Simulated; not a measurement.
# Au2FeC6N6, r2SCAN: a self-consistent calculation at fixed positions

Program: an electronic-structure code (development build), plane waves with its own PAW datasets. The cell is a known structure type with other elements put in, at an estimated volume. It was generated, and needn't be a real material.

## Input

Lengths are in Å, energies in eV and positions fractional. Keys for the starting density, mixing and convergence are left out.

```yaml
crystal:
  lattice:
    - [0.0, 5.173732, 5.173732]
    - [5.173732, 0.0, 5.173732]
    - [5.173732, 5.173732, 0.0]
  atoms:
    - { symbol: Au, position: [0.5, 0.5, 0.5] }
    - { symbol: Au, position: [0.25, 0.25, 0.25] }
    - { symbol: Fe, position: [0.0, 0.0, 0.0] }
    - { symbol: C, position: [0.81, 0.19, 0.19] }
    - { symbol: C, position: [0.81, 0.19, 0.81] }
    - { symbol: C, position: [0.19, 0.81, 0.81] }
    - { symbol: C, position: [0.19, 0.81, 0.19] }
    - { symbol: C, position: [0.81, 0.81, 0.19] }
    - { symbol: C, position: [0.19, 0.19, 0.81] }
    - { symbol: "N", position: [0.69, 0.31, 0.31] }
    - { symbol: "N", position: [0.69, 0.31, 0.69] }
    - { symbol: "N", position: [0.31, 0.69, 0.69] }
    - { symbol: "N", position: [0.31, 0.69, 0.31] }
    - { symbol: "N", position: [0.69, 0.69, 0.31] }
    - { symbol: "N", position: [0.31, 0.31, 0.69] }
kpoints:
  mp_grid: { grid: [3, 3, 3], shift: [0.0, 0.0, 0.0] }
magnetization:
  spin_polarized: false
scf:
  occupations: { method: fermi_dirac }
  lower_state_search: "off"
hamiltonian:
  pseudopotentials: { kind: paw }
  xc: r2scan
basis:
  ecutwfc: 500
```

## Result

- Free energy: -34616.0589 eV per cell, -2307.7373 eV per atom (its zero depends on the PAW datasets)
- Energy extrapolated to zero smearing: -34615.9096 eV per cell
- Valence electrons: 108
- k-points at the start of the run: 4
- Spin: not polarised

Electrons near each atom are the smooth valence density's integral over a sphere (radii in Å: Au 1.40, Fe 1.40, C 1.06, N 1.02). The spheres may overlap, only waves up to 11 Å⁻¹ are summed, and the values aren't ionic charges.

| Atom | Electrons |
|---|---|
| Au 1 | 18.74 |
| Au 2 | 17.55 |
| Fe 3 | 16.89 |
| C 4 | 4.25 |
| C 5 | 4.25 |
| C 6 | 4.25 |
| C 7 | 4.25 |
| C 8 | 4.25 |
| C 9 | 4.25 |
| N 10 | 5.27 |
| N 11 | 5.27 |
| N 12 | 5.27 |
| N 13 | 5.27 |
| N 14 | 5.27 |
| N 15 | 5.27 |

Long-wave Fourier components of the smooth valence density, as its integral over the cell times exp(-iG·r), in electrons:

| h k l | d, Å | Re | Im |
|---|---|---|---|
| 0 0 1 | 5.974 | -4.23 | -16.7 |
| 0 1 0 | 5.974 | -4.23 | -16.7 |
| 1 0 0 | 5.974 | -4.23 | -16.7 |
| 1 1 1 | 5.974 | -4.23 | 16.7 |
| 0 1 1 | 5.174 | 33.0 | 0.00 |
| 1 0 1 | 5.174 | 33.0 | 0.00 |
| 1 1 0 | 5.174 | 33.0 | 0.00 |
| 0 1 -1 | 3.658 | 33.5 | 0.00 |
| 1 0 -1 | 3.658 | 33.5 | 0.00 |
| 1 1 2 | 3.658 | 33.5 | 0.00 |
| 1 2 1 | 3.658 | 33.5 | 0.00 |
| 1 -1 0 | 3.658 | 33.5 | 0.00 |
| 2 1 1 | 3.658 | 33.5 | 0.00 |
| 0 1 2 | 3.120 | 0.37 | 12.2 |

This state isn't known to be the ground state.
